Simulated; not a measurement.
# Sb2BeNa2, a composed functional: a self-consistent calculation at fixed positions

Program: an electronic-structure code (development build), plane waves with its own PAW datasets. The cell is a crystal's, with a point defect. It was generated, and needn't be a real material.

## Input

Lengths are in Å, energies in eV and positions fractional. Keys for the starting density, mixing and convergence are left out.

```yaml
crystal:
  lattice:
    - [4.123737, -0.042309, 0.061054]
    - [-2.09851, 3.647835, -0.031069]
    - [0.137313, -0.001406, 9.237261]
  atoms:
    - { symbol: Sb, position: [0.39834, 0.654136, 0.238972] }
    - { symbol: Sb, position: [0.674998, 0.348305, 0.7661] }
    - { symbol: Be, position: [0.705934, 0.372939, 0.255203] }
    - { symbol: Na, position: [0.986782, 0.131561, 0.037895] }
    - { symbol: Na, position: [0.006892, 0.987721, 0.488878] }
kpoints:
  mp_grid: { grid: [5, 5, 2], shift: [0.0, 0.5, 0.0] }
magnetization:
  spin_polarized: false
scf:
  occupations: { method: fermi_dirac, width: 0.0602 }
  lower_state_search: "off"
hamiltonian:
  pseudopotentials: { kind: paw }
  xc: { exchange: r2scan, correlation: pbesol }
basis:
  ecutwfc: 500
```

## Result

- Free energy: -16091.7245 eV per cell, -3218.3449 eV per atom (its zero depends on the PAW datasets)
- Energy extrapolated to zero smearing: -16091.7137 eV per cell
- Valence electrons: 50
- k-points at the start of the run: 26
- Spin: not polarised

Electrons near each atom are the smooth valence density's integral over a sphere (radii in Å: Sb 1.40, Be 1.31, Na 1.40). The spheres may overlap, only waves up to 11 Å⁻¹ are summed, and the values aren't ionic charges.

| Atom | Electrons |
|---|---|
| Sb 1 | 13.43 |
| Sb 2 | 12.86 |
| Be 3 | 1.93 |
| Na 4 | 8.35 |
| Na 5 | 8.19 |

Long-wave Fourier components of the smooth valence density, as its integral over the cell times exp(-iG·r), in electrons:

| h k l | d, Å | Re | Im |
|---|---|---|---|
| 0 0 1 | 9.234 | 2.13 | -4.41 |
| 0 0 2 | 4.617 | -9.86 | -1.68 |
| 0 1 0 | 3.626 | -0.49 | -5.11 |
| 1 -1 0 | 3.615 | 5.90 | 5.35 |
| 1 0 0 | 3.553 | 1.08 | 3.97 |
| 1 -1 1 | 3.396 | 15.9 | 0.71 |
| 0 1 1 | 3.375 | 11.0 | -6.88 |
| 0 1 -1 | 3.375 | -17.6 | -4.60 |
| 1 0 1 | 3.345 | -14.8 | 2.85 |
| 1 -1 -1 | 3.337 | -22.1 | 11.2 |
| 1 0 -1 | 3.288 | 12.2 | -0.20 |
| 0 0 3 | 3.078 | -5.94 | -4.62 |
| 1 -1 2 | 2.883 | 19.6 | 1.34 |
| 0 1 2 | 2.852 | 20.3 | -5.09 |

This state isn't known to be the ground state.
